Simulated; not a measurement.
# LiCuO2, a composed functional: a self-consistent calculation at fixed positions

Program: an electronic-structure code (development build), plane waves with its own PAW datasets. The cell is a crystal's, with a point defect. It was generated, and needn't be a real material.

## Input

Lengths are in Å, energies in eV and positions fractional. Keys for the starting density, mixing and convergence are left out.

```yaml
crystal:
  lattice:
    - [0.055858, 2.863551, 0.02401]
    - [3.602198, 0.07137, 0.002523]
    - [1.825791, 1.428101, -4.785221]
  atoms:
    - { symbol: Li, position: [0.297921, 0.784701, 0.442563], spin: 0.0 }
    - { symbol: Cu, position: [0.991852, 0.496111, 0.996385], spin: 1.0 }
    - { symbol: O, position: [0.359949, 0.363148, 0.2791], spin: 0.0 }
    - { symbol: O, position: [0.635046, 0.639103, 0.709969], spin: 0.0 }
kpoints:
  mp_grid: { grid: [6, 5, 4], shift: [0, 0, 0] }
magnetization:
  spin_polarized: true
scf:
  occupations: { method: fermi_dirac }
hamiltonian:
  pseudopotentials: { kind: paw }
  xc:
    exchange: pbe
    correlation: pbe
    exx: [{ coeff: 0.386, omega: 1.02 }, { coeff: 0.07 }]
basis:
  ecutwfc: 420
```

## Result

- Free energy: -7960.5067 eV per cell, -1990.1267 eV per atom (its zero depends on the PAW datasets)
- Energy extrapolated to zero smearing: -7960.5066 eV per cell
- Valence electrons: 34
- k-points at the start of the run: 62
- Spin: collinear, with every site's spin moment under 0.01 μB

Electrons near each atom are the smooth valence density's integral over a sphere (radii in Å: Li 1.40, Cu 1.40, O 0.95). The spheres may overlap, only waves up to 11 Å⁻¹ are summed, and the values aren't ionic charges.

| Atom | Electrons |
|---|---|
| Li 1 | 3.78 |
| Cu 2 | 18.81 |
| O 3 | 5.56 |
| O 4 | 5.58 |

Long-wave Fourier components of the smooth valence density, as its integral over the cell times exp(-iG·r), in electrons:

| h k l | d, Å | Re | Im |
|---|---|---|---|
| 0 0 1 | 4.798 | 12.1 | -0.44 |
| 0 1 0 | 3.372 | -20.9 | 1.56 |
| 0 1 1 | 3.370 | -20.6 | -2.78 |
| 1 0 0 | 2.755 | 7.75 | -1.07 |
| 1 0 1 | 2.730 | 8.56 | 2.52 |
| 0 0 2 | 2.399 | 7.34 | 1.17 |
| 0 1 -1 | 2.392 | -7.25 | -1.71 |
| 0 1 2 | 2.390 | -6.94 | 1.00 |
| 1 1 1 | 2.284 | -7.06 | -0.66 |
| 1 -1 0 | 2.199 | -7.10 | -0.04 |
| 1 0 -1 | 2.151 | 18.9 | 1.48 |
| 1 0 2 | 2.115 | 18.4 | 0.23 |
| 1 1 0 | 2.074 | -11.3 | -1.67 |
| 1 1 2 | 2.051 | -11.7 | -1.23 |

This state isn't known to be the ground state.
